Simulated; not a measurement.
# S4CrNb2, PBE with spin-orbit coupling: a self-consistent calculation at fixed positions

Program: an electronic-structure code (development build), plane waves with its own PAW datasets. The cell is a known structure type with other elements put in, then strained and with its atoms displaced. It was generated, and needn't be a real material.

## Input

Lengths are in Å, energies in eV and positions fractional. Keys for the starting density, mixing and convergence are left out.

```yaml
crystal:
  lattice:
    - [-0.003604, 3.464377, 0.009718]
    - [4.104808, -1.720964, 5.470252]
    - [2.909681, -0.018488, -5.309033]
  atoms:
    - { symbol: S, position: [0.567503, 0.280863, 0.969304] }
    - { symbol: S, position: [0.438932, 0.735335, 0.055328] }
    - { symbol: Cr, position: [0.044508, 0.997896, 0.995167], spin: 3, spin_axis: [0.31361, 0.73943, -0.59573] }
    - { symbol: S, position: [0.872001, 0.83964, 0.542346] }
    - { symbol: S, position: [0.070596, 0.165604, 0.419568] }
    - { symbol: Nb, position: [0.29548, 0.558794, 0.293437], spin: 1, spin_axis: [0.31361, 0.73943, -0.59573] }
    - { symbol: Nb, position: [0.710795, 0.463087, 0.689585], spin: 1, spin_axis: [0.31361, 0.73943, -0.59573] }
kpoints:
  mp_grid: { grid: [5, 3, 3], shift: [0.5, 0.0, 0.0] }
magnetization:
  noncollinear: true
  spin_orbit: true
scf:
  occupations: { method: fermi_dirac, width: 0.1143 }
hamiltonian:
  pseudopotentials: { kind: paw_fr }
  xc: pbe
basis:
  ecutwfc: 420
```

## Result

- Free energy: -16096.5759 eV per cell, -2299.5108 eV per atom (its zero depends on the PAW datasets)
- Energy extrapolated to zero smearing: -16096.4870 eV per cell
- Valence electrons: 64
- k-points at the start of the run: 45
- Spin: spinor wavefunctions
- Total spin moment of the cell: about (1.3, 2.6, -1.8) μB

Electrons near each atom are the smooth valence density's integral over a sphere (radii in Å: S 1.32, Cr 1.40, Nb 1.40). The spheres may overlap, only waves up to 11 Å⁻¹ are summed, and the values aren't ionic charges. The spin moments are the program's own, under a smooth weight round each atom that overlaps its neighbours', so an atom can show some of a neighbour's spin and they needn't add up to the total.

| Atom | Electrons | Spin moment (x, y, z), μB |
|---|---|---|
| S 1 | 5.44 | 0.01, 0.01, -0.01 |
| S 2 | 5.54 | 0.00, 0.01, 0.00 |
| Cr 3 | 13.15 | 1.09, 2.29, -1.51 |
| S 4 | 5.35 | 0.00, 0.00, 0.00 |
| S 5 | 5.33 | 0.00, 0.01, 0.00 |
| Nb 6 | 11.39 | 0.01, 0.01, -0.01 |
| Nb 7 | 11.11 | 0.00, 0.00, -0.01 |

Long-wave Fourier components of the smooth valence density, as its integral over the cell times exp(-iG·r), in electrons:

| h k l | d, Å | Re | Im |
|---|---|---|---|
| 0 1 0 | 6.229 | -4.51 | 1.56 |
| 0 0 1 | 5.512 | 5.78 | -1.74 |
| 0 1 -1 | 5.376 | 7.42 | -0.19 |
| 0 1 1 | 3.476 | 15.0 | -0.33 |
| 0 2 -1 | 3.374 | 13.5 | -1.40 |
| 1 0 0 | 3.338 | 4.71 | -1.73 |
| 1 -1 0 | 3.337 | 13.0 | -1.85 |
| 0 2 0 | 3.115 | 13.0 | -0.77 |
| 0 1 -2 | 3.026 | 17.3 | -2.70 |
| 1 0 -1 | 3.014 | 15.5 | -4.28 |
| 1 -1 1 | 2.999 | 18.4 | -2.26 |
| 0 0 2 | 2.756 | 6.08 | -0.37 |
| 1 -1 -1 | 2.729 | -9.37 | -3.31 |
| 1 0 1 | 2.720 | -9.64 | -3.30 |

This state isn't known to be the ground state.
